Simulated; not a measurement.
# SnC2O2, PBE: a self-consistent calculation at fixed positions

Program: an electronic-structure code (development build), plane waves with its own PAW datasets. The system is an isolated atom, molecule or cluster in a periodic box.

## Input

Lengths are in Å, energies in eV and positions fractional. Keys for the starting density, mixing and convergence are left out.

```yaml
crystal:
  lattice:
    - [13.907762, 0.0, 0.0]
    - [0.0, 9.684659, 0.0]
    - [0.0, 0.0, 8.860164]
  atoms:
    - { symbol: Sn, position: [0.499128955, 0.498225998, 0.500258454] }
    - { symbol: C, position: [0.647964638, 0.566436526, 0.539676106] }
    - { symbol: O, position: [0.721537211, 0.600110402, 0.562898136] }
    - { symbol: C, position: [0.354297415, 0.434908398, 0.458550531] }
    - { symbol: O, position: [0.278462789, 0.399889598, 0.437101864] }
kpoints:
  mp_grid: { grid: [1, 1, 1], shift: [0.0, 0.0, 0.0] }
magnetization:
  spin_polarized: false
scf:
  occupations: { method: fermi_dirac, width: 0.0193 }
  lower_state_search: "off"
hamiltonian:
  pseudopotentials: { kind: paw }
  xc: pbe
basis:
  ecutwfc: 420
```

## Result

- Free energy: -7653.3439 eV per cell, -1530.6688 eV per atom (its zero depends on the PAW datasets)
- Energy extrapolated to zero smearing: -7653.3171 eV per cell
- Valence electrons: 34
- k-points at the start of the run: 1
- Spin: not polarised

Electrons near each atom are the smooth valence density's integral over a sphere (radii in Å: Sn 1.40, C 1.06, O 0.95). The spheres may overlap, only waves up to 11 Å⁻¹ are summed, and the values aren't ionic charges.

| Atom | Electrons |
|---|---|
| Sn 1 | 12.31 |
| C 2 | 5.12 |
| O 3 | 6.07 |
| C 4 | 4.98 |
| O 5 | 6.01 |

Long-wave Fourier components of the smooth valence density, as its integral over the cell times exp(-iG·r), in electrons:

| h k l | d, Å | Re | Im |
|---|---|---|---|
| 1 0 0 | 13.908 | -20.3 | -0.07 |
| 0 1 0 | 9.685 | -29.3 | -0.13 |
| 0 0 1 | 8.860 | -30.8 | -0.02 |
| 1 1 0 | 7.948 | 9.40 | 0.22 |
| 1 -1 0 | 7.948 | 27.3 | -0.08 |
| 1 0 1 | 7.473 | 12.8 | 0.06 |
| 1 0 -1 | 7.473 | 24.4 | 0.04 |
| 2 0 0 | 6.954 | -0.04 | 0.17 |
| 0 1 1 | 6.537 | 23.4 | 0.14 |
| 0 1 -1 | 6.537 | 29.9 | 0.10 |
| 1 1 1 | 5.916 | -3.47 | -0.19 |
| 1 1 -1 | 5.916 | -14.4 | -0.18 |
| 1 -1 1 | 5.916 | -21.1 | 0.06 |
| 1 -1 -1 | 5.916 | -28.6 | 0.10 |

This state isn't known to be the ground state.
